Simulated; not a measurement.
# Ir2V2, r2SCAN +U: a self-consistent calculation at fixed positions

Program: an electronic-structure code (development build), plane waves with its own PAW datasets. The cell is a known structure type with other elements put in, at an estimated volume. It was generated, and needn't be a real material.

## Input

Lengths are in Å, energies in eV and positions fractional. Keys for the starting density, mixing and convergence are left out.

```yaml
crystal:
  lattice:
    - [4.29118394, 0.0, 0.0]
    - [0.0, 2.66636644, 0.0]
    - [0.0, 0.0, 4.65451552]
  atoms:
    - { symbol: Ir, position: [0.25, 0.5, 0.667], spin: 1.0 }
    - { symbol: Ir, position: [0.75, 0.5, 0.333], spin: -1.0 }
    - { symbol: V, position: [0.25, 0.0, 0.167], spin: 2.0 }
    - { symbol: V, position: [0.75, 0.0, 0.833], spin: -2.0 }
  symmetry: { detect: false, time_reversal: true }
kpoints:
  mp_grid: { grid: [4, 7, 4], shift: [0.0, 0.0, 0.0] }
magnetization:
  spin_polarized: true
scf:
  occupations: { method: gaussian, width: 0.112 }
  lower_state_search: "off"
hamiltonian:
  pseudopotentials: { kind: paw }
  xc: r2scan
  hubbard:
    projectors: all-electron-ortho-atomic
    sites:
      - { species: Ir, l: d, u_eff: 1.99 }
      - { species: V, l: d, u_eff: 5.18 }
basis:
  ecutwfc: 500
```

## Result

- Free energy: -29721.7322 eV per cell, -7430.4330 eV per atom (its zero depends on the PAW datasets)
- Energy extrapolated to zero smearing: -29721.7250 eV per cell
- Valence electrons: 60
- k-points at the start of the run: 58
- Spin: collinear
- Total spin moment of the cell: about 0.0 μB

Electrons near each atom are the smooth valence density's integral over a sphere (radii in Å: Ir 1.40, V 1.40). The spheres may overlap, only waves up to 11 Å⁻¹ are summed, and the values aren't ionic charges. The spin moments are the program's own, from other spheres that don't overlap.

| Atom | Electrons | Spin moment, μB |
|---|---|---|
| Ir 1 | 16.53 | -0.06 |
| Ir 2 | 16.53 | 0.06 |
| V 3 | 12.53 | 2.41 |
| V 4 | 12.53 | -2.41 |

Long-wave Fourier components of the smooth valence density, as the integral over the cell of the density times exp(-iG·r), in electrons:

| h k l | d, Å | Re | Im |
|---|---|---|---|
| 0 0 1 | 4.654 | -2.92 | 0.00 |
| 1 0 1 | 3.155 | 3.33 | 0.00 |
| 1 0 -1 | 3.155 | -3.33 | 0.00 |
| 0 1 0 | 2.666 | -2.44 | -0.02 |
| 0 0 2 | 2.327 | -14.2 | 0.00 |
| 0 1 1 | 2.314 | 14.0 | 0.02 |
| 0 1 -1 | 2.314 | 14.0 | 0.02 |
| 2 0 0 | 2.146 | -25.3 | 0.00 |
| 1 0 2 | 2.046 | -20.4 | 0.00 |
| 1 0 -2 | 2.046 | 20.4 | 0.00 |
| 1 1 1 | 2.037 | -20.4 | 0.02 |
| 1 1 -1 | 2.037 | 20.4 | -0.02 |
| 1 -1 1 | 2.037 | -20.4 | -0.02 |
| 1 -1 -1 | 2.037 | 20.4 | 0.02 |

This state isn't known to be the ground state.
